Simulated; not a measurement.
# Zr4Sr2Ti8, a composed functional: a self-consistent calculation at fixed positions

Program: an electronic-structure code (development build), plane waves with its own PAW datasets. The cell is a known structure type with other elements put in, at an estimated volume. It was generated, and needn't be a real material.

## Input

Lengths are in Å, energies in eV and positions fractional. Keys for the starting density, mixing and convergence are left out.

```yaml
crystal:
  lattice:
    - [0.0, 5.97668566, 0.0]
    - [8.47833515, -2.98834333, 0.0]
    - [0.40733718, 0.0, -5.92172947]
  atoms:
    - { symbol: Zr, position: [0.1994, 0.5962, 0.1999] }
    - { symbol: Zr, position: [0.6032, 0.4038, 0.3001] }
    - { symbol: Zr, position: [0.8006, 0.4038, 0.8001] }
    - { symbol: Zr, position: [0.3968, 0.5962, 0.6999] }
    - { symbol: Sr, position: [0.7786, 0.0, 0.75] }
    - { symbol: Sr, position: [0.2214, 0.0, 0.25] }
    - { symbol: Ti, position: [0.21534, 0.8451, 0.77201] }
    - { symbol: Ti, position: [0.37024, 0.1549, 0.72799] }
    - { symbol: Ti, position: [0.78466, 0.1549, 0.22799] }
    - { symbol: Ti, position: [0.62976, 0.8451, 0.27201] }
    - { symbol: Ti, position: [0.82875, 0.69582, 0.01422] }
    - { symbol: Ti, position: [0.13293, 0.30418, 0.48578] }
    - { symbol: Ti, position: [0.17125, 0.30418, 0.98578] }
    - { symbol: Ti, position: [0.86707, 0.69582, 0.51422] }
kpoints:
  mp_grid: { grid: [3, 2, 3], shift: [0.5, 0.0, 0.0] }
magnetization:
  spin_polarized: false
scf:
  occupations: { method: fermi_dirac }
  lower_state_search: "off"
hamiltonian:
  pseudopotentials: { kind: paw }
  xc: { exchange: rpw86, correlation: pbe }
basis:
  ecutwfc: 420
```

## Result

- Free energy: -44213.5944 eV per cell, -3158.1139 eV per atom (its zero depends on the PAW datasets)
- Energy extrapolated to zero smearing: -44213.1671 eV per cell
- Valence electrons: 164
- k-points at the start of the run: 10
- Spin: not polarised

Electrons near each atom are the smooth valence density's integral over a sphere (radii in Å: Zr 1.40, Sr 1.40, Ti 1.40). The spheres may overlap, only waves up to 11 Å⁻¹ are summed, and the values aren't ionic charges.

| Atom | Electrons |
|---|---|
| Zr 1 | 10.05 |
| Zr 2 | 10.05 |
| Zr 3 | 10.05 |
| Zr 4 | 10.05 |
| Sr 5 | 8.25 |
| Sr 6 | 8.25 |
| Ti 7 | 10.97 |
| Ti 8 | 10.97 |
| Ti 9 | 10.97 |
| Ti 10 | 10.97 |
| Ti 11 | 11.02 |
| Ti 12 | 11.02 |
| Ti 13 | 11.02 |
| Ti 14 | 11.02 |

Long-wave Fourier components of the smooth valence density, as its integral over the cell times exp(-iG·r), in electrons:

| h k l | d, Å | Re | Im |
|---|---|---|---|
| 0 1 0 | 8.458 | -7.71 | 0.00 |
| 1 0 0 | 5.635 | 7.41 | 0.00 |
| 1 -1 0 | 5.635 | 7.41 | 0.00 |
| 0 2 0 | 4.229 | -17.2 | 0.00 |
| 1 0 1 | 4.130 | 17.1 | 0.00 |
| 1 -1 -1 | 4.130 | -17.1 | 0.00 |
| 1 1 0 | 4.101 | -12.8 | 0.00 |
| 1 -2 0 | 4.101 | -12.8 | 0.00 |
| 1 0 -1 | 4.037 | -8.54 | 0.00 |
| 1 -1 1 | 4.037 | 8.54 | 0.00 |
| 1 -2 -1 | 3.453 | -4.51 | 0.00 |
| 1 1 1 | 3.453 | 4.50 | 0.00 |
| 1 -2 1 | 3.296 | 3.90 | 0.00 |
| 1 1 -1 | 3.296 | -3.90 | 0.00 |

This state isn't known to be the ground state.
